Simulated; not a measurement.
# IrLiIn2, a composed functional: a self-consistent calculation at fixed positions

Program: an electronic-structure code (development build), plane waves with its own PAW datasets. The cell is strained, with displaced atoms. It was generated, and needn't be a real material.

## Input

Lengths are in Å, energies in eV and positions fractional. Keys for the starting density, mixing and convergence are left out.

```yaml
crystal:
  lattice:
    - [0.036743, 3.280947, 3.278912]
    - [3.260508, 0.047594, 3.268061]
    - [3.236955, 3.246543, 0.071146]
  atoms:
    - { symbol: Ir, position: [0.987925, 0.977758, 0.989266] }
    - { symbol: Li, position: [0.502904, 0.479198, 0.514035] }
    - { symbol: In, position: [0.259246, 0.231911, 0.252345] }
    - { symbol: In, position: [0.765197, 0.770653, 0.749373] }
kpoints:
  mp_grid: { grid: [5, 5, 5], shift: [0.0, 0.5, 0.0] }
magnetization:
  spin_polarized: false
scf:
  occupations: { method: gaussian, width: 0.0452 }
  lower_state_search: "off"
hamiltonian:
  pseudopotentials: { kind: paw }
  xc:
    exchange: { pbe: { weight: 1.0, kappa: 1.221, mu: 0.1931 } }
    correlation: lyp
basis:
  ecutwfc: 420
```

## Result

- Free energy: -23246.9838 eV per cell, -5811.7460 eV per atom (its zero depends on the PAW datasets)
- Energy extrapolated to zero smearing: -23246.9831 eV per cell
- Valence electrons: 46
- k-points at the start of the run: 63
- Spin: not polarised

Electrons near each atom are the smooth valence density's integral over a sphere (radii in Å: Ir 1.40, Li 1.40, In 1.40). The spheres may overlap, only waves up to 11 Å⁻¹ are summed, and the values aren't ionic charges.

| Atom | Electrons |
|---|---|
| Ir 1 | 16.08 |
| Li 2 | 2.88 |
| In 3 | 11.65 |
| In 4 | 11.68 |

Long-wave Fourier components of the smooth valence density, as its integral over the cell times exp(-iG·r), in electrons:

| h k l | d, Å | Re | Im |
|---|---|---|---|
| 1 1 1 | 3.796 | 7.22 | 3.61 |
| 1 0 0 | 3.739 | 10.2 | 0.94 |
| 0 1 0 | 3.723 | 12.0 | 1.39 |
| 0 0 1 | 3.687 | 9.66 | 1.00 |
| 1 0 1 | 3.239 | -3.51 | 2.66 |
| 1 1 0 | 3.237 | -3.48 | 3.90 |
| 0 1 1 | 3.230 | -3.55 | 2.52 |
| 2 1 1 | 2.319 | 19.6 | 0.66 |
| 1 2 1 | 2.308 | 19.1 | 2.10 |
| 1 1 2 | 2.291 | 19.4 | 1.26 |
| 1 -1 0 | 2.283 | 19.8 | -1.46 |
| 1 0 -1 | 2.265 | 19.7 | -0.63 |
| 0 1 -1 | 2.261 | 19.5 | 0.81 |
| 2 2 1 | 1.976 | 5.84 | 2.01 |

This state isn't known to be the ground state.
